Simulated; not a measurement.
# NdZn5, r2SCAN: a self-consistent calculation at fixed positions

Program: an electronic-structure code (development build), plane waves with its own PAW datasets. The cell is strained, with displaced atoms. It was generated, and needn't be a real material.

## Input

Lengths are in Å, energies in eV and positions fractional. Keys for the starting density, mixing and convergence are left out.

```yaml
crystal:
  lattice:
    - [2.528392, 4.675324, -0.029439]
    - [-2.600082, 4.716714, 0.08098]
    - [-0.086697, 0.023364, 4.18474]
  atoms:
    - { symbol: Nd, position: [0.982538, 0.01148, 0.000136] }
    - { symbol: Zn, position: [0.522142, 0.480389, 0.481414] }
    - { symbol: Zn, position: [0.544669, 0.977808, 0.528224] }
    - { symbol: Zn, position: [0.002895, 0.498111, 0.505063] }
    - { symbol: Zn, position: [0.341549, 0.324418, 0.996097] }
    - { symbol: Zn, position: [0.671254, 0.665966, 0.998024] }
kpoints:
  mp_grid: { grid: [4, 4, 4], shift: [0.5, 0.0, 0.0] }
magnetization:
  spin_polarized: false
scf:
  occupations: { method: fermi_dirac }
  lower_state_search: standard
hamiltonian:
  pseudopotentials: { kind: paw }
  xc: r2scan
basis:
  ecutwfc: 500
```

## Result

- Free energy: -23972.4829 eV per cell, -3995.4138 eV per atom (its zero depends on the PAW datasets)
- Energy extrapolated to zero smearing: -23972.2936 eV per cell
- Valence electrons: 74
- k-points at the start of the run: 32
- Spin: not polarised

Electrons near each atom are the smooth valence density's integral over a sphere (radii in Å: Nd 1.40, Zn 1.40). The spheres may overlap, only waves up to 11 Å⁻¹ are summed, and the values aren't ionic charges.

| Atom | Electrons |
|---|---|
| Nd 1 | 11.54 |
| Zn 2 | 11.46 |
| Zn 3 | 11.54 |
| Zn 4 | 11.55 |
| Zn 5 | 11.50 |
| Zn 6 | 11.53 |

Long-wave Fourier components of the smooth valence density, as its integral over the cell times exp(-iG·r), in electrons:

| h k l | d, Å | Re | Im |
|---|---|---|---|
| 1 1 0 | 4.695 | -10.7 | 1.83 |
| 0 1 0 | 4.528 | -10.1 | -0.96 |
| 1 0 0 | 4.470 | -10.3 | 5.50 |
| 0 0 1 | 4.182 | -0.59 | 1.26 |
| 1 1 1 | 3.139 | 6.16 | -3.76 |
| 0 1 1 | 3.139 | 7.09 | 1.32 |
| 1 1 -1 | 3.107 | 6.73 | 2.20 |
| 1 0 -1 | 3.103 | 6.14 | -1.91 |
| 0 1 -1 | 3.009 | 7.18 | -2.80 |
| 1 0 1 | 3.006 | 5.48 | -2.62 |
| 1 2 0 | 2.690 | 13.5 | -0.67 |
| 2 1 0 | 2.653 | 12.6 | -1.79 |
| 1 -1 0 | 2.562 | 13.1 | 1.25 |
| 2 2 0 | 2.348 | 18.9 | -1.86 |

This state isn't known to be the ground state.
